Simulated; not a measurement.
# CTl2Cl6, PBE: a self-consistent calculation at fixed positions

Program: an electronic-structure code (development build), plane waves with its own PAW datasets. The cell is a known structure type with other elements put in, at an estimated volume. It was generated, and needn't be a real material.

## Input

Lengths are in Å, energies in eV and positions fractional. Keys for the starting density, mixing and convergence are left out.

```yaml
crystal:
  lattice:
    - [0.0, 4.91904, 4.91904]
    - [4.91904, 0.0, 4.91904]
    - [4.91904, 4.91904, 0.0]
  atoms:
    - { symbol: C, position: [0.0, 0.0, 0.0] }
    - { symbol: Tl, position: [0.25, 0.25, 0.25] }
    - { symbol: Tl, position: [0.75, 0.75, 0.75] }
    - { symbol: Cl, position: [0.76, 0.24, 0.24] }
    - { symbol: Cl, position: [0.24, 0.76, 0.24] }
    - { symbol: Cl, position: [0.24, 0.76, 0.76] }
    - { symbol: Cl, position: [0.76, 0.24, 0.76] }
    - { symbol: Cl, position: [0.24, 0.24, 0.76] }
    - { symbol: Cl, position: [0.76, 0.76, 0.24] }
kpoints:
  mp_grid: { grid: [3, 3, 3], shift: [0.0, 0.0, 0.0] }
magnetization:
  spin_polarized: false
scf:
  occupations: { method: gaussian, width: 0.0139 }
  lower_state_search: "off"
hamiltonian:
  pseudopotentials: { kind: paw }
  xc: pbe
basis:
  ecutwfc: 420
```

## Result

- Free energy: -29615.3710 eV per cell, -3290.5968 eV per atom (its zero depends on the PAW datasets)
- Energy extrapolated to zero smearing: -29615.3704 eV per cell
- Valence electrons: 72
- k-points at the start of the run: 4
- Spin: not polarised

Electrons near each atom are the smooth valence density's integral over a sphere (radii in Å: C 1.06, Tl 1.40, Cl 1.28). The spheres may overlap, only waves up to 11 Å⁻¹ are summed, and the values aren't ionic charges.

| Atom | Electrons |
|---|---|
| C 1 | 2.92 |
| Tl 2 | 11.07 |
| Tl 3 | 11.07 |
| Cl 4 | 6.04 |
| Cl 5 | 6.04 |
| Cl 6 | 6.04 |
| Cl 7 | 6.04 |
| Cl 8 | 6.04 |
| Cl 9 | 6.04 |

Long-wave Fourier components of the smooth valence density, as its integral over the cell times exp(-iG·r), in electrons:

| h k l | d, Å | Re | Im |
|---|---|---|---|
| 0 1 0 | 5.680 | 5.41 | 0.00 |
| 1 0 0 | 5.680 | 5.41 | 0.00 |
| 1 1 1 | 5.680 | 5.41 | 0.00 |
| 0 0 1 | 5.680 | 5.41 | 0.00 |
| 0 1 1 | 4.919 | -5.89 | 0.00 |
| 1 0 1 | 4.919 | -5.89 | 0.00 |
| 1 1 0 | 4.919 | -5.89 | 0.00 |
| 1 -1 0 | 3.478 | 9.86 | 0.00 |
| 1 2 1 | 3.478 | 9.86 | 0.00 |
| 2 1 1 | 3.478 | 9.86 | 0.00 |
| 0 1 -1 | 3.478 | 9.86 | 0.00 |
| 1 0 -1 | 3.478 | 9.86 | 0.00 |
| 1 1 2 | 3.478 | 9.86 | 0.00 |
| 0 2 1 | 2.966 | 1.56 | 0.00 |

This state isn't known to be the ground state.
